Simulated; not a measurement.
# Si2Ni2Ce, r2SCAN +U: a self-consistent calculation at fixed positions

Program: an electronic-structure code (development build), plane waves with its own PAW datasets. The cell is a known structure type with other elements put in, at an estimated volume. It was generated, and needn't be a real material.

## Input

Lengths are in Å, energies in eV and positions fractional. Keys for the starting density, mixing and convergence are left out.

```yaml
crystal:
  lattice:
    - [0.0, 4.05404346, 0.0]
    - [4.05404346, 0.0, 0.0]
    - [2.02702173, 2.02702173, -4.82137744]
  atoms:
    - { symbol: Si, position: [0.3708, 0.3708, 0.2584], spin: 0.0 }
    - { symbol: Si, position: [0.6292, 0.6292, 0.7416], spin: 0.0 }
    - { symbol: Ni, position: [0.25, 0.75, 0.5], spin: 2.0 }
    - { symbol: Ni, position: [0.75, 0.25, 0.5], spin: 2.0 }
    - { symbol: Ce, position: [0.0, 0.0, 0.0], spin: 1.0 }
kpoints:
  mp_grid: { grid: [5, 5, 4], shift: [0.0, 0.0, 0.5] }
magnetization:
  spin_polarized: true
scf:
  occupations: { method: fermi_dirac, width: 0.0137 }
hamiltonian:
  pseudopotentials: { kind: paw }
  xc: r2scan
  hubbard:
    projectors: atomic
    sites:
      - { species: Ce, l: f, u_eff: 2.06 }
      - { species: Ni, l: d, u_eff: 2.45 }
basis:
  ecutwfc: 500
```

## Result

- Free energy: -19560.1289 eV per cell, -3912.0258 eV per atom (its zero depends on the PAW datasets)
- Energy extrapolated to zero smearing: -19560.1283 eV per cell
- Valence electrons: 56
- k-points at the start of the run: 50 (the crystal's symmetry wasn't imposed)
- Spin: collinear
- Total spin moment of the cell: about 1.0 μB

Electrons near each atom are the smooth valence density's integral over a sphere (radii in Å: Si 1.40, Ni 1.38, Ce 1.40). The spheres may overlap, only waves up to 11 Å⁻¹ are summed, and the values aren't ionic charges. The spin moments are the program's own, from other spheres that don't overlap.

| Atom | Electrons | Spin moment, μB |
|---|---|---|
| Si 1 | 3.63 | 0.00 |
| Si 2 | 3.63 | 0.00 |
| Ni 3 | 17.94 | 0.00 |
| Ni 4 | 17.94 | 0.00 |
| Ce 5 | 9.35 | 0.95 |

Long-wave Fourier components of the smooth valence density, as its integral over the cell times exp(-iG·r), in electrons:

| h k l | d, Å | Re | Im |
|---|---|---|---|
| 0 0 1 | 4.821 | -24.4 | 0.00 |
| 0 1 0 | 3.737 | 3.79 | 0.00 |
| 0 1 1 | 3.737 | 3.80 | 0.00 |
| 1 0 0 | 3.737 | 3.79 | 0.00 |
| 1 0 1 | 3.737 | 3.80 | 0.00 |
| 1 1 1 | 2.867 | -20.8 | 0.00 |
| 1 -1 0 | 2.867 | -20.8 | 0.00 |
| 0 1 2 | 2.519 | 4.03 | 0.00 |
| 0 1 -1 | 2.519 | 4.02 | 0.00 |
| 1 0 2 | 2.519 | 4.05 | 0.00 |
| 1 0 -1 | 2.519 | 4.05 | 0.00 |
| 1 1 0 | 2.464 | 27.5 | 0.00 |
| 1 1 2 | 2.464 | 27.5 | 0.00 |
| 1 -1 1 | 2.464 | 27.5 | 0.00 |

This state isn't known to be the ground state. An open f shell has many self-consistent states, and a run often ends in a higher one.
